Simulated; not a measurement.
# CuMoS2, PBE: a self-consistent calculation at fixed positions

Program: an electronic-structure code (development build), plane waves with its own PAW datasets. The cell is a known structure type with other elements put in, at an estimated volume. It was generated, and needn't be a real material.

## Input

Lengths are in Å, energies in eV and positions fractional. Keys for the starting density, mixing and convergence are left out.

```yaml
crystal:
  lattice:
    - [1.787795, 3.096548, 0.0]
    - [-1.787795, 3.096548, 0.0]
    - [0.0, -2.064366, 6.388999]
  atoms:
    - { symbol: Cu, position: [0.1475, 0.1475, 0.4425] }
    - { symbol: Mo, position: [0.0, 0.0, 0.0] }
    - { symbol: S, position: [0.2661, 0.2661, 0.7983] }
    - { symbol: S, position: [0.7417, 0.7417, 0.2251] }
kpoints:
  mp_grid: { grid: [6, 6, 3], shift: [0.0, 0.0, 0.5] }
magnetization:
  spin_polarized: false
scf:
  occupations: { method: gaussian, width: 0.1848 }
  lower_state_search: "off"
hamiltonian:
  pseudopotentials: { kind: paw }
  xc: pbe
basis:
  ecutwfc: 420
```

## Result

- Free energy: -13386.3685 eV per cell, -3346.5921 eV per atom (its zero depends on the PAW datasets)
- Energy extrapolated to zero smearing: -13386.3364 eV per cell
- Valence electrons: 45
- k-points at the start of the run: 34
- Spin: not polarised

Electrons near each atom are the smooth valence density's integral over a sphere (radii in Å: Cu 1.40, Mo 1.40, S 1.32). The spheres may overlap, only waves up to 11 Å⁻¹ are summed, and the values aren't ionic charges.

| Atom | Electrons |
|---|---|
| Cu 1 | 18.48 |
| Mo 2 | 12.67 |
| S 3 | 5.56 |
| S 4 | 5.53 |

Long-wave Fourier components of the smooth valence density, as its integral over the cell times exp(-iG·r), in electrons:

| h k l | d, Å | Re | Im |
|---|---|---|---|
| 0 0 1 | 6.389 | -2.30 | -6.41 |
| 0 0 2 | 3.195 | 14.2 | 10.6 |
| 1 0 0 | 3.057 | 16.2 | -11.7 |
| 1 1 -1 | 3.057 | 16.2 | 11.7 |
| 0 1 0 | 3.057 | 16.2 | -11.7 |
| 1 1 0 | 2.947 | -1.46 | -13.6 |
| 0 1 -1 | 2.947 | -1.46 | 13.6 |
| 1 0 -1 | 2.947 | -1.46 | 13.6 |
| 1 0 1 | 2.601 | -1.27 | 6.89 |
| 0 1 1 | 2.601 | -1.27 | 6.89 |
| 1 1 -2 | 2.601 | -1.26 | -6.89 |
| 1 0 -2 | 2.409 | 3.65 | -13.1 |
| 0 1 -2 | 2.409 | 3.65 | -13.1 |
| 1 1 1 | 2.409 | 3.65 | 13.1 |

This state isn't known to be the ground state.
